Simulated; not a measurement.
# Si2NdCo2, a composed functional: a self-consistent calculation at fixed positions

Program: an electronic-structure code (development build), plane waves with its own PAW datasets. The cell is disordered. It was generated, and needn't be a real material.

## Input

Lengths are in Å, energies in eV and positions fractional. Keys for the starting density, mixing and convergence are left out.

```yaml
crystal:
  lattice:
    - [4.336352, -0.268825, -0.102323]
    - [-0.317342, 4.203724, 0.434474]
    - [0.077568, 0.454439, 4.465163]
  atoms:
    - { symbol: Si, position: [0.043097, 0.310276, 0.519146] }
    - { symbol: Si, position: [0.559991, 0.266189, 0.687412] }
    - { symbol: Nd, position: [0.116851, 0.845486, 0.052539] }
    - { symbol: Co, position: [0.715794, 0.816896, 0.552918] }
    - { symbol: Co, position: [0.558643, 0.403766, 0.165001] }
kpoints:
  mp_grid: { grid: [4, 5, 4], shift: [0.5, 0.5, 0.5] }
magnetization:
  spin_polarized: false
scf:
  occupations: { method: fermi_dirac }
  lower_state_search: standard
hamiltonian:
  pseudopotentials: { kind: paw }
  xc: { exchange: r2scan, correlation: pbe }
basis:
  ecutwfc: 500
```

## Result

- Free energy: -18881.1725 eV per cell, -3776.2345 eV per atom (its zero depends on the PAW datasets)
- Energy extrapolated to zero smearing: -18880.9807 eV per cell
- Valence electrons: 56
- k-points at the start of the run: 40
- Spin: not polarised

Electrons near each atom are the smooth valence density's integral over a sphere (radii in Å: Si 1.40, Nd 1.40, Co 1.39). The spheres may overlap, only waves up to 11 Å⁻¹ are summed, and the values aren't ionic charges.

| Atom | Electrons |
|---|---|
| Si 1 | 3.78 |
| Si 2 | 4.04 |
| Nd 3 | 11.66 |
| Co 4 | 16.92 |
| Co 5 | 16.82 |

Long-wave Fourier components of the smooth valence density, as its integral over the cell times exp(-iG·r), in electrons:

| h k l | d, Å | Re | Im |
|---|---|---|---|
| 0 0 1 | 4.397 | -0.50 | -8.56 |
| 1 0 0 | 4.303 | -9.72 | 13.5 |
| 0 1 0 | 4.111 | -1.81 | 8.41 |
| 0 1 1 | 3.359 | -13.2 | 2.05 |
| 1 -1 0 | 3.203 | 16.5 | -10.0 |
| 1 0 1 | 3.100 | -1.51 | -6.80 |
| 1 0 -1 | 3.051 | 2.34 | -20.4 |
| 1 -1 -1 | 2.789 | 5.86 | -15.4 |
| 1 1 0 | 2.786 | 5.48 | 6.85 |
| 0 1 -1 | 2.740 | 0.78 | -17.4 |
| 1 1 1 | 2.527 | 22.6 | -14.1 |
| 1 -1 1 | 2.427 | -16.9 | -17.9 |
| 1 1 -1 | 2.211 | 16.8 | 13.3 |
| 0 0 2 | 2.198 | 6.19 | -18.0 |

This state isn't known to be the ground state.
